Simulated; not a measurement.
# BiAg, r2SCAN: a self-consistent calculation at fixed positions

Program: an electronic-structure code (development build), plane waves with its own PAW datasets. The cell is a known structure type with other elements put in, at an estimated volume. It was generated, and needn't be a real material.

## Input

Lengths are in Å, energies in eV and positions fractional. Keys for the starting density, mixing and convergence are left out.

```yaml
crystal:
  lattice:
    - [0.0, 2.83714, 2.83714]
    - [2.83714, 0.0, 2.83714]
    - [2.83714, 2.83714, 0.0]
  atoms:
    - { symbol: Bi, position: [0.5, 0.5, 0.5] }
    - { symbol: Ag, position: [0.0, 0.0, 0.0] }
kpoints:
  mp_grid: { grid: [6, 6, 6], shift: [0.0, 0.0, 0.0] }
magnetization:
  spin_polarized: false
scf:
  occupations: { method: fermi_dirac, width: 0.0958 }
  lower_state_search: "off"
hamiltonian:
  pseudopotentials: { kind: paw }
  xc: r2scan
basis:
  ecutwfc: 500
```

## Result

- Free energy: -20014.3610 eV per cell, -10007.1805 eV per atom (its zero depends on the PAW datasets)
- Energy extrapolated to zero smearing: -20014.3494 eV per cell
- Valence electrons: 34
- k-points at the start of the run: 16
- Spin: not polarised

Electrons near each atom are the smooth valence density's integral over a sphere (radii in Å: Bi 1.40, Ag 1.40). The spheres may overlap, only waves up to 11 Å⁻¹ are summed, and the values aren't ionic charges.

| Atom | Electrons |
|---|---|
| Bi 1 | 12.93 |
| Ag 2 | 18.22 |

Long-wave Fourier components of the smooth valence density, as its integral over the cell times exp(-iG·r), in electrons:

| h k l | d, Å | Re | Im |
|---|---|---|---|
| 0 0 1 | 3.276 | 4.78 | 0.00 |
| 0 1 0 | 3.276 | 4.78 | 0.00 |
| 1 0 0 | 3.276 | 4.78 | 0.00 |
| 1 1 1 | 3.276 | 4.78 | 0.00 |
| 0 1 1 | 2.837 | 19.5 | 0.00 |
| 1 0 1 | 2.837 | 19.5 | 0.00 |
| 1 1 0 | 2.837 | 19.5 | 0.00 |
| 1 2 1 | 2.006 | 12.8 | 0.00 |
| 2 1 1 | 2.006 | 12.8 | 0.00 |
| 0 1 -1 | 2.006 | 12.8 | 0.00 |
| 1 0 -1 | 2.006 | 12.8 | 0.00 |
| 1 1 2 | 2.006 | 12.8 | 0.00 |
| 1 -1 0 | 2.006 | 12.8 | 0.00 |
| 1 1 -1 | 1.711 | 3.41 | 0.00 |

This state isn't known to be the ground state.
